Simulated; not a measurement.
# In2Br6Cl, a composed functional: a self-consistent calculation at fixed positions

Program: an electronic-structure code (development build), plane waves with its own PAW datasets. The cell is a crystal's, with a point defect. It was generated, and needn't be a real material.

## Input

Lengths are in Å, energies in eV and positions fractional. Keys for the starting density, mixing and convergence are left out.

```yaml
crystal:
  lattice:
    - [6.877507, 0.001895, 0.064109]
    - [3.437094, -6.150379, 0.108362]
    - [2.173085, 0.082843, -6.248373]
  atoms:
    - { symbol: In, position: [0.179112, 0.67932, 0.991225] }
    - { symbol: In, position: [0.845239, 0.319251, 0.007895] }
    - { symbol: Br, position: [0.230909, 0.995028, 0.767974] }
    - { symbol: Br, position: [0.760105, 0.009492, 0.238733] }
    - { symbol: Br, position: [0.930173, 0.645458, 0.748035] }
    - { symbol: Br, position: [0.437878, 0.628333, 0.239892] }
    - { symbol: Br, position: [0.059047, 0.344641, 0.257198] }
    - { symbol: Br, position: [0.568835, 0.348895, 0.771604] }
    - { symbol: Cl, position: [0.53201, 0.034962, 0.953553] }
kpoints:
  mp_grid: { grid: [3, 3, 3], shift: [0.5, 0.0, 0.0] }
magnetization:
  spin_polarized: false
scf:
  occupations: { method: fermi_dirac }
  lower_state_search: "off"
hamiltonian:
  pseudopotentials: { kind: paw }
  xc:
    exchange: { pbe: { weight: 1.0, kappa: 0.844, mu: 0.125 } }
    correlation: pbesol
basis:
  ecutwfc: 420
```

## Result

- Free energy: -28544.3796 eV per cell, -3171.5977 eV per atom (its zero depends on the PAW datasets)
- Energy extrapolated to zero smearing: -28544.2851 eV per cell
- Valence electrons: 75
- k-points at the start of the run: 14
- Spin: not polarised

Electrons near each atom are the smooth valence density's integral over a sphere (radii in Å: In 1.40, Br 1.40, Cl 1.28). The spheres may overlap, only waves up to 11 Å⁻¹ are summed, and the values aren't ionic charges.

| Atom | Electrons |
|---|---|
| In 1 | 11.31 |
| In 2 | 11.36 |
| Br 3 | 6.07 |
| Br 4 | 6.04 |
| Br 5 | 6.00 |
| Br 6 | 6.05 |
| Br 7 | 6.03 |
| Br 8 | 6.06 |
| Cl 9 | 6.17 |

Long-wave Fourier components of the smooth valence density, as its integral over the cell times exp(-iG·r), in electrons:

| h k l | d, Å | Re | Im |
|---|---|---|---|
| 0 0 1 | 6.267 | 29.6 | 1.64 |
| 0 1 0 | 6.150 | -6.01 | -2.19 |
| 1 1 0 | 5.777 | 8.75 | 1.37 |
| 1 0 0 | 5.740 | 6.10 | 0.93 |
| 1 0 1 | 5.032 | 6.49 | -0.99 |
| 1 1 1 | 4.973 | 6.76 | -0.48 |
| 0 1 -1 | 4.447 | -1.39 | -2.98 |
| 0 1 1 | 4.334 | -4.47 | 0.42 |
| 1 1 -1 | 3.768 | 8.15 | 2.59 |
| 1 0 -1 | 3.723 | 1.47 | 1.22 |
| 1 2 0 | 3.482 | -19.5 | 3.52 |
| 1 -1 0 | 3.458 | -19.9 | 1.15 |
| 2 1 1 | 3.365 | 19.8 | -3.64 |
| 1 -1 1 | 3.307 | -0.01 | -0.76 |

This state isn't known to be the ground state.
